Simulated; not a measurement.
# V2Cl4, PBE +U: a self-consistent calculation at fixed positions

Program: an electronic-structure code (development build), plane waves with its own PAW datasets. The cell is a known structure type with other elements put in, at an estimated volume. It was generated, and needn't be a real material.

## Input

Lengths are in Å, energies in eV and positions fractional. Keys for the starting density, mixing and convergence are left out.

```yaml
crystal:
  lattice:
    - [5.89076075, 0.0, 0.0]
    - [0.0, 5.89076075, 0.0]
    - [0.0, 0.0, 3.87230146]
  atoms:
    - { symbol: V, position: [0.0, 0.0, 0.0], spin: 3.0 }
    - { symbol: V, position: [0.5, 0.5, 0.5], spin: 3.0 }
    - { symbol: Cl, position: [0.304, 0.304, 0.0] }
    - { symbol: Cl, position: [0.696, 0.696, 0.0] }
    - { symbol: Cl, position: [0.804, 0.196, 0.5] }
    - { symbol: Cl, position: [0.196, 0.804, 0.5] }
kpoints:
  mp_grid: { grid: [3, 3, 5], shift: [0.5, 0.5, 0.0] }
magnetization:
  spin_polarized: true
scf:
  occupations: { method: fermi_dirac, width: 0.0102 }
hamiltonian:
  pseudopotentials: { kind: paw }
  xc: pbe
  hubbard:
    projectors: all-electron-ortho-atomic
    sites: [{ species: V, l: d, u_eff: 2.29 }]
basis:
  ecutwfc: 420
```

## Result

- Free energy: -10147.9270 eV per cell, -1691.3212 eV per atom (its zero depends on the PAW datasets)
- Energy extrapolated to zero smearing: -10147.9270 eV per cell
- Valence electrons: 54
- k-points at the start of the run: 9
- Spin: collinear
- Total spin moment of the cell: about 6.0 μB

Electrons near each atom are the smooth valence density's integral over a sphere (radii in Å: V 1.40, Cl 1.28). The spheres may overlap, only waves up to 11 Å⁻¹ are summed, and the values aren't ionic charges. The spin moments are the program's own, from other spheres that don't overlap.

| Atom | Electrons | Spin moment, μB |
|---|---|---|
| V 1 | 11.82 | 2.53 |
| V 2 | 11.82 | 2.53 |
| Cl 3 | 6.28 | -0.01 |
| Cl 4 | 6.28 | -0.01 |
| Cl 5 | 6.28 | -0.01 |
| Cl 6 | 6.28 | -0.01 |

Long-wave Fourier components of the smooth valence density, as the integral over the cell of the density times exp(-iG·r), in electrons:

| h k l | d, Å | Re | Im |
|---|---|---|---|
| 1 1 0 | 4.165 | 21.9 | 0.00 |
| 1 -1 0 | 4.165 | 21.9 | 0.00 |
| 0 1 1 | 3.236 | 12.3 | 0.00 |
| 0 1 -1 | 3.236 | 12.3 | 0.00 |
| 1 0 1 | 3.236 | 12.3 | 0.00 |
| 1 0 -1 | 3.236 | 12.3 | 0.00 |
| 0 2 0 | 2.945 | 5.91 | 0.00 |
| 2 0 0 | 2.945 | 5.91 | 0.00 |
| 1 1 1 | 2.836 | -11.5 | 0.00 |
| 1 1 -1 | 2.836 | -11.5 | 0.00 |
| 1 -1 1 | 2.836 | 11.5 | 0.00 |
| 1 -1 -1 | 2.836 | 11.5 | 0.00 |
| 1 2 0 | 2.634 | 6.76 | 0.00 |
| 1 -2 0 | 2.634 | -6.76 | 0.00 |

This state isn't known to be the ground state.
